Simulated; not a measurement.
# O2Cl2Ti2, r2SCAN: a self-consistent calculation at fixed positions

Program: an electronic-structure code (development build), plane waves with its own PAW datasets. The cell is disordered. It was generated, and needn't be a real material.

## Input

Lengths are in Å, energies in eV and positions fractional. Keys for the starting density, mixing and convergence are left out.

```yaml
crystal:
  lattice:
    - [4.955264, 0.195655, -0.461829]
    - [-0.543829, 4.758241, 0.99686]
    - [-0.262126, 0.799028, 5.102073]
  atoms:
    - { symbol: O, position: [0.002865, 0.812345, 0.930987] }
    - { symbol: O, position: [0.988652, 0.263058, 0.077439] }
    - { symbol: Cl, position: [0.607136, 0.490676, 0.366086] }
    - { symbol: Cl, position: [0.681114, 0.960077, 0.564045] }
    - { symbol: Ti, position: [0.462388, 0.152637, 0.95767] }
    - { symbol: Ti, position: [0.144715, 0.713439, 0.486289] }
kpoints:
  mp_grid: { grid: [4, 4, 4], shift: [0.0, 0.5, 0.0] }
magnetization:
  spin_polarized: false
scf:
  occupations: { method: gaussian, width: 0.297 }
  lower_state_search: "off"
hamiltonian:
  pseudopotentials: { kind: paw }
  xc: r2scan
total_charge: 1
basis:
  ecutwfc: 500
```

## Result

- Free energy: -8313.1334 eV per cell, -1385.5222 eV per atom (its zero depends on the PAW datasets)
- Energy extrapolated to zero smearing: -8312.9676 eV per cell
- Valence electrons: 49
- k-points at the start of the run: 32
- Spin: not polarised

Electrons near each atom are the smooth valence density's integral over a sphere (radii in Å: O 0.95, Cl 1.28, Ti 1.40). The spheres may overlap, only waves up to 11 Å⁻¹ are summed, and the values aren't ionic charges.

| Atom | Electrons |
|---|---|
| O 1 | 5.27 |
| O 2 | 5.26 |
| Cl 3 | 6.11 |
| Cl 4 | 6.11 |
| Ti 5 | 9.98 |
| Ti 6 | 10.01 |

Long-wave Fourier components of the smooth valence density, as its integral over the cell times exp(-iG·r), in electrons:

| h k l | d, Å | Re | Im |
|---|---|---|---|
| 1 0 0 | 4.929 | 1.09 | -1.08 |
| 0 0 1 | 4.800 | 1.06 | -0.58 |
| 0 1 0 | 4.565 | 4.53 | 2.01 |
| 0 1 1 | 4.099 | 4.55 | -8.46 |
| 1 0 -1 | 3.647 | -0.24 | 0.15 |
| 1 -1 0 | 3.429 | -6.54 | -8.81 |
| 1 -1 -1 | 3.387 | 1.72 | -3.79 |
| 1 1 0 | 3.275 | 1.65 | 11.1 |
| 1 0 1 | 3.263 | 0.88 | -1.35 |
| 1 1 1 | 2.960 | -14.8 | -6.20 |
| 0 1 -1 | 2.848 | 7.76 | -18.3 |
| 0 1 2 | 2.517 | 0.83 | 0.91 |
| 1 1 -1 | 2.507 | -1.16 | 1.16 |
| 2 0 0 | 2.465 | 10.2 | -6.92 |

This state isn't known to be the ground state.
